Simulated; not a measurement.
# Au4S7Se, PBE: a self-consistent calculation at fixed positions

Program: an electronic-structure code (development build), plane waves with its own PAW datasets. The cell is a crystal's, with a point defect. It was generated, and needn't be a real material.

## Input

Lengths are in Å, energies in eV and positions fractional. Keys for the starting density, mixing and convergence are left out.

```yaml
crystal:
  lattice:
    - [12.598914, -0.023704, -0.084797]
    - [-0.006949, 3.762218, -0.025936]
    - [-1.430047, -0.052327, 7.917911]
  atoms:
    - { symbol: Au, position: [0.094832, 0.240422, 0.421593] }
    - { symbol: Au, position: [0.906395, 0.801684, 0.608747] }
    - { symbol: Au, position: [0.619227, 0.189867, 0.650287] }
    - { symbol: Au, position: [0.38871, 0.777811, 0.357385] }
    - { symbol: S, position: [0.519782, 0.221212, 0.360828] }
    - { symbol: S, position: [0.471586, 0.725414, 0.624486] }
    - { symbol: S, position: [0.916096, 0.241741, 0.789617] }
    - { symbol: S, position: [0.095752, 0.761112, 0.22751] }
    - { symbol: S, position: [0.922185, 0.195022, 0.420827] }
    - { symbol: Se, position: [0.0802, 0.695915, 0.575564] }
    - { symbol: S, position: [0.290986, 0.27841, 0.43215] }
    - { symbol: S, position: [0.720353, 0.788495, 0.545797] }
kpoints:
  mp_grid: { grid: [2, 5, 3], shift: [0.0, 0.0, 0.0] }
magnetization:
  spin_polarized: false
scf:
  occupations: { method: fermi_dirac }
  lower_state_search: "off"
hamiltonian:
  pseudopotentials: { kind: paw }
  xc: pbe
basis:
  ecutwfc: 420
```

## Result

- Free energy: -64370.1228 eV per cell, -5364.1769 eV per atom (its zero depends on the PAW datasets)
- Energy extrapolated to zero smearing: -64369.9890 eV per cell
- Valence electrons: 134
- k-points at the start of the run: 16
- Spin: not polarised

Electrons near each atom are the smooth valence density's integral over a sphere (radii in Å: Au 1.40, S 1.32, Se 1.40). The spheres may overlap, only waves up to 11 Å⁻¹ are summed, and the values aren't ionic charges.

| Atom | Electrons |
|---|---|
| Au 1 | 18.61 |
| Au 2 | 18.50 |
| Au 3 | 17.90 |
| Au 4 | 18.11 |
| S 5 | 5.27 |
| S 6 | 5.30 |
| S 7 | 5.36 |
| S 8 | 5.22 |
| S 9 | 5.69 |
| Se 10 | 15.76 |
| S 11 | 5.37 |
| S 12 | 5.43 |

Long-wave Fourier components of the smooth valence density, as its integral over the cell times exp(-iG·r), in electrons:

| h k l | d, Å | Re | Im |
|---|---|---|---|
| 1 0 0 | 12.383 | 17.4 | -4.82 |
| 0 0 1 | 7.907 | -83.0 | 6.46 |
| 1 0 -1 | 7.303 | 19.5 | -1.32 |
| 2 0 0 | 6.191 | 31.7 | -7.58 |
| 1 0 1 | 6.169 | -43.4 | 12.0 |
| 2 0 -1 | 5.380 | -25.9 | 5.12 |
| 2 0 1 | 4.490 | -10.2 | 10.1 |
| 3 0 0 | 4.128 | 8.54 | -11.1 |
| 1 0 -2 | 3.985 | -11.8 | 2.88 |
| 3 0 -1 | 3.972 | 23.0 | 9.70 |
| 0 0 2 | 3.954 | 10.3 | -7.45 |
| 0 1 0 | 3.762 | 10.5 | 8.20 |
| 2 0 -2 | 3.652 | 16.1 | -3.57 |
| 1 -1 0 | 3.606 | -11.1 | 1.87 |

This state isn't known to be the ground state.
